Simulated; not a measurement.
# CH4, ωPBEh: a self-consistent calculation at fixed positions

Program: an electronic-structure code (development build), plane waves with its own PAW datasets. The system is an isolated atom, molecule or cluster in a periodic box.

## Input

Lengths are in Å, energies in eV and positions fractional. Keys for the starting density, mixing and convergence are left out.

```yaml
crystal:
  lattice:
    - [10.917836, 0.0, 0.0]
    - [0.0, 11.256504, 0.0]
    - [0.0, 0.0, 11.641337]
  atoms:
    - { symbol: C, position: [0.527500171, 0.526249591, 0.493776382], spin: 1.0 }
    - { symbol: H, position: [0.57165794, 0.569200554, 0.425820713], spin: 0.0 }
    - { symbol: H, position: [0.566139392, 0.550979105, 0.574179287], spin: 0.0 }
    - { symbol: H, position: [0.42834206, 0.553879084, 0.495318798], spin: 0.0 }
    - { symbol: H, position: [0.535583244, 0.430799446, 0.487545649], spin: 0.0 }
kpoints:
  mp_grid: { grid: [1, 1, 1], shift: [0, 0, 0] }
magnetization:
  spin_polarized: true
scf:
  occupations: { method: fermi_dirac, width: 0.0935 }
hamiltonian:
  pseudopotentials: { kind: paw }
  xc: wpbeh
basis:
  ecutwfc: 420
total_charge: 1
```

## Result

- Free energy: -303.9552 eV per cell, -60.7910 eV per atom (its zero depends on the PAW datasets)
- Energy extrapolated to zero smearing: -303.9552 eV per cell
- Valence electrons: 7
- k-points at the start of the run: 1
- Spin: collinear
- Total spin moment of the cell: about 1.0 μB

Electrons near each atom are the smooth valence density's integral over a sphere (radii in Å: C 1.06, H 0.66). The spheres may overlap, only waves up to 11 Å⁻¹ are summed, and the values aren't ionic charges. The spin moments are the program's own, from other spheres that don't overlap.

| Atom | Electrons | Spin moment, μB |
|---|---|---|
| C 1 | 4.45 | 0.10 |
| H 2 | 0.88 | 0.03 |
| H 3 | 0.78 | 0.10 |
| H 4 | 0.67 | 0.14 |
| H 5 | 0.84 | 0.02 |

Long-wave Fourier components of the smooth valence density, as its integral over the cell times exp(-iG·r), in electrons:

| h k l | d, Å | Re | Im |
|---|---|---|---|
| 0 0 1 | 11.641 | -6.64 | -0.26 |
| 0 1 0 | 11.257 | -6.52 | 1.08 |
| 1 0 0 | 10.918 | -6.52 | 1.16 |
| 0 1 1 | 8.092 | 6.23 | -0.77 |
| 0 1 -1 | 8.092 | 6.13 | -1.22 |
| 1 0 1 | 7.964 | 6.25 | -0.84 |
| 1 0 -1 | 7.964 | 6.12 | -1.30 |
| 1 1 0 | 7.837 | 5.93 | -2.07 |
| 1 -1 0 | 7.837 | 6.22 | -0.09 |
| 1 1 1 | 6.501 | -5.75 | 1.72 |
| 1 1 -1 | 6.501 | -5.54 | 2.09 |
| 1 -1 1 | 6.501 | -5.90 | -0.14 |
| 1 -1 -1 | 6.501 | -5.88 | 0.31 |
| 0 0 2 | 5.821 | 5.65 | 0.46 |

This state isn't known to be the ground state.
